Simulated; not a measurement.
# AgBCu3, PBE0: a self-consistent calculation at fixed positions

Program: an electronic-structure code (development build), plane waves with its own PAW datasets. The cell is a known structure type with other elements put in, at an estimated volume. It was generated, and needn't be a real material.

## Input

Lengths are in Å, energies in eV and positions fractional. Keys for the starting density, mixing and convergence are left out.

```yaml
crystal:
  lattice:
    - [3.975501, 0.0, 0.0]
    - [0.0, 3.975501, 0.0]
    - [0.0, 0.0, 3.975501]
  atoms:
    - { symbol: Ag, position: [0.0, 0.0, 0.0] }
    - { symbol: B, position: [0.5, 0.5, 0.5] }
    - { symbol: Cu, position: [0.0, 0.5, 0.5], spin: 1.0 }
    - { symbol: Cu, position: [0.5, 0.0, 0.5], spin: -1.0 }
    - { symbol: Cu, position: [0.5, 0.5, 0.0], spin: 1.0 }
kpoints:
  mp_grid: { grid: [3, 3, 3], shift: [0, 0, 0] }
magnetization:
  spin_polarized: true
scf:
  occupations: { method: methfessel_paxton, width: 0.0516 }
hamiltonian:
  pseudopotentials: { kind: paw }
  xc: pbe0
basis:
  ecutwfc: 420
```

## Result

The hybrid ran on the mesh above. Its free energy and density were then corrected to a 5×5×5 mesh, by adding the change that a PBE run showed between the two meshes.

- Free energy: -27620.8363 eV per cell, -5524.1673 eV per atom (its zero depends on the PAW datasets)
- Valence electrons: 79
- Spin: collinear
- Total spin moment of the cell: about 0.0 μB

Electrons near each atom are the smooth valence density's integral over a sphere (radii in Å: Ag 1.40, B 1.15, Cu 1.40). The spheres may overlap, only waves up to 11 Å⁻¹ are summed, and the values aren't ionic charges. The spin moments are the program's own, from other spheres that don't overlap.

| Atom | Electrons | Spin moment, μB |
|---|---|---|
| Ag 1 | 18.05 | 0.00 |
| B 2 | 3.17 | 0.04 |
| Cu 3 | 18.81 | 0.01 |
| Cu 4 | 18.81 | 0.02 |
| Cu 5 | 18.79 | 0.00 |

Long-wave Fourier components of the smooth valence density, as its integral over the cell times exp(-iG·r), in electrons:

| h k l | d, Å | Re | Im |
|---|---|---|---|
| 0 0 1 | 3.975 | -3.27 | 0.00 |
| 0 1 0 | 3.975 | -3.26 | 0.00 |
| 1 0 0 | 3.975 | -3.26 | 0.00 |
| 0 1 1 | 2.811 | -0.85 | 0.00 |
| 0 1 -1 | 2.811 | -0.85 | 0.00 |
| 1 0 1 | 2.811 | -0.86 | 0.00 |
| 1 0 -1 | 2.811 | -0.86 | 0.00 |
| 1 1 0 | 2.811 | -0.86 | 0.00 |
| 1 -1 0 | 2.811 | -0.86 | 0.00 |
| 1 1 1 | 2.295 | 46.9 | 0.00 |
| 1 1 -1 | 2.295 | 46.9 | 0.00 |
| 1 -1 1 | 2.295 | 46.9 | 0.00 |
| 1 -1 -1 | 2.295 | 46.9 | 0.00 |
| 0 0 2 | 1.988 | 42.8 | 0.00 |

This state isn't known to be the ground state.
